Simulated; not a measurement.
# Ru2Br2, LDA: a self-consistent calculation at fixed positions

Program: an electronic-structure code (development build), plane waves with its own PAW datasets. The cell is a known structure type with other elements put in, at an estimated volume. It was generated, and needn't be a real material.

## Input

Lengths are in Å, energies in eV and positions fractional. Keys for the starting density, mixing and convergence are left out.

```yaml
crystal:
  lattice:
    - [0.0, 2.30826733, 6.51691008]
    - [3.99804724, 0.0, 0.0]
    - [0.0, -2.30826632, 3.25845504]
  atoms:
    - { symbol: Ru, position: [0.0, 0.0, 0.0], spin: 2.0 }
    - { symbol: Ru, position: [0.5, 0.5, 0.0], spin: -2.0 }
    - { symbol: Br, position: [0.0, 0.5, 0.5] }
    - { symbol: Br, position: [0.5, 0.0, 0.5] }
  symmetry: { detect: false, time_reversal: true }
kpoints:
  mp_grid: { grid: [3, 5, 6], shift: [0.5, 0.5, 0.5] }
magnetization:
  spin_polarized: true
scf:
  occupations: { method: fermi_dirac }
  lower_state_search: "off"
hamiltonian:
  pseudopotentials: { kind: paw }
  xc: lda
basis:
  ecutwfc: 420
```

## Result

- Free energy: -16898.2845 eV per cell, -4224.5711 eV per atom (its zero depends on the PAW datasets)
- Energy extrapolated to zero smearing: -16898.1356 eV per cell
- Valence electrons: 46
- k-points at the start of the run: 45
- Spin: collinear
- Total spin moment of the cell: about -3.9 μB

Electrons near each atom are the smooth valence density's integral over a sphere (radii in Å: Ru 1.40, Br 1.40). The spheres may overlap, only waves up to 11 Å⁻¹ are summed, and the values aren't ionic charges. The spin moments are the program's own, from other spheres that don't overlap.

| Atom | Electrons | Spin moment, μB |
|---|---|---|
| Ru 1 | 14.68 | -1.66 |
| Ru 2 | 14.68 | -1.66 |
| Br 3 | 6.05 | -0.08 |
| Br 4 | 6.05 | -0.08 |

Long-wave Fourier components of the smooth valence density, as its integral over the cell times exp(-iG·r), in electrons:

| h k l | d, Å | Re | Im |
|---|---|---|---|
| 1 1 0 | 3.264 | 14.3 | 0.00 |
| 1 -1 0 | 3.264 | 14.3 | 0.00 |
| 0 0 1 | 3.264 | 14.3 | 0.00 |
| 2 0 1 | 3.259 | 14.3 | 0.00 |
| 1 1 1 | 2.825 | 23.1 | 0.00 |
| 1 -1 1 | 2.825 | 23.1 | 0.00 |
| 2 0 0 | 2.825 | 23.1 | 0.00 |
| 0 2 0 | 1.999 | 13.3 | 0.00 |
| 1 1 -1 | 1.999 | 13.3 | 0.00 |
| 1 -1 -1 | 1.999 | 13.3 | 0.00 |
| 3 1 1 | 1.997 | 13.2 | 0.00 |
| 3 -1 1 | 1.997 | 13.2 | 0.00 |
| 2 0 2 | 1.997 | 13.2 | 0.00 |
| 0 2 1 | 1.705 | 8.28 | 0.00 |

This state isn't known to be the ground state.
